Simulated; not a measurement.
# Pb2Ni4O8, PBEsol: a self-consistent calculation at fixed positions

Program: an electronic-structure code (development build), plane waves with its own PAW datasets. The cell is a known structure type with other elements put in, at an estimated volume, with no exact symmetry. It was generated, and needn't be a real material.

## Input

Lengths are in Å, energies in eV and positions fractional. Keys for the starting density, mixing and convergence are left out.

```yaml
crystal:
  lattice:
    - [2.74677721, 0.0, 4.31753817]
    - [0.0, 8.21781121, 0.0]
    - [-2.37162235, 0.0, 4.31753817]
  atoms:
    - { symbol: Pb, position: [0.9401, 0.75, 0.0297] }
    - { symbol: Pb, position: [0.0598, 0.25, 0.9698] }
    - { symbol: Ni, position: [0.6547, 0.9454, 0.6402] }
    - { symbol: Ni, position: [0.3417, 0.0537, 0.2965] }
    - { symbol: Ni, position: [0.3425, 0.4456, 0.2966] }
    - { symbol: Ni, position: [0.656, 0.5538, 0.6385] }
    - { symbol: O, position: [0.6183, 0.9432, 0.0032] }
    - { symbol: O, position: [0.6196, 0.5554, 0.0022] }
    - { symbol: O, position: [0.9988, 0.0001, 0.3593] }
    - { symbol: O, position: [0.9995, 0.4988, 0.3591] }
    - { symbol: O, position: [0.3812, 0.0561, 0.6219] }
    - { symbol: O, position: [0.3892, 0.4425, 0.6146] }
    - { symbol: O, position: [0.3705, 0.2505, 0.1625] }
    - { symbol: O, position: [0.631, 0.7502, 0.5313] }
kpoints:
  mp_grid: { grid: [4, 3, 4], shift: [0.5, 0.5, 0.0] }
magnetization:
  spin_polarized: false
scf:
  occupations: { method: methfessel_paxton, width: 0.0466 }
  lower_state_search: "off"
hamiltonian:
  pseudopotentials: { kind: paw }
  xc: pbesol
basis:
  ecutwfc: 420
```

## Result

- Free energy: -51204.0079 eV per cell, -3657.4291 eV per atom (its zero depends on the PAW datasets)
- Energy extrapolated to zero smearing: -51204.0077 eV per cell
- Valence electrons: 148
- k-points at the start of the run: 24
- Spin: not polarised

Electrons near each atom are the smooth valence density's integral over a sphere (radii in Å: Pb 1.40, Ni 1.38, O 0.95). The spheres may overlap, only waves up to 11 Å⁻¹ are summed, and the values aren't ionic charges.

| Atom | Electrons |
|---|---|
| Pb 1 | 11.96 |
| Pb 2 | 11.95 |
| Ni 3 | 20.03 |
| Ni 4 | 19.98 |
| Ni 5 | 20.07 |
| Ni 6 | 20.06 |
| O 7 | 5.79 |
| O 8 | 5.79 |
| O 9 | 5.77 |
| O 10 | 5.77 |
| O 11 | 5.79 |
| O 12 | 5.81 |
| O 13 | 5.80 |
| O 14 | 5.80 |

Long-wave Fourier components of the smooth valence density, as its integral over the cell times exp(-iG·r), in electrons:

| h k l | d, Å | Re | Im |
|---|---|---|---|
| 0 1 0 | 8.218 | -0.01 | -0.06 |
| 1 0 0 | 4.486 | -27.9 | 0.03 |
| 0 0 1 | 4.319 | -15.3 | -10.4 |
| 1 0 1 | 4.317 | -14.8 | -10.4 |
| 0 2 0 | 4.109 | 43.4 | 0.47 |
| 1 1 0 | 3.938 | -35.3 | -0.40 |
| 1 -1 0 | 3.938 | 35.5 | -0.28 |
| 0 1 1 | 3.823 | -16.3 | -4.73 |
| 0 1 -1 | 3.823 | 16.7 | -5.16 |
| 1 1 1 | 3.822 | 16.4 | 5.14 |
| 1 -1 1 | 3.822 | -16.5 | -5.18 |
| 1 2 0 | 3.030 | -32.2 | -0.39 |
| 1 -2 0 | 3.030 | -32.1 | 0.34 |
| 0 2 1 | 2.977 | -35.5 | -3.63 |

This state isn't known to be the ground state.
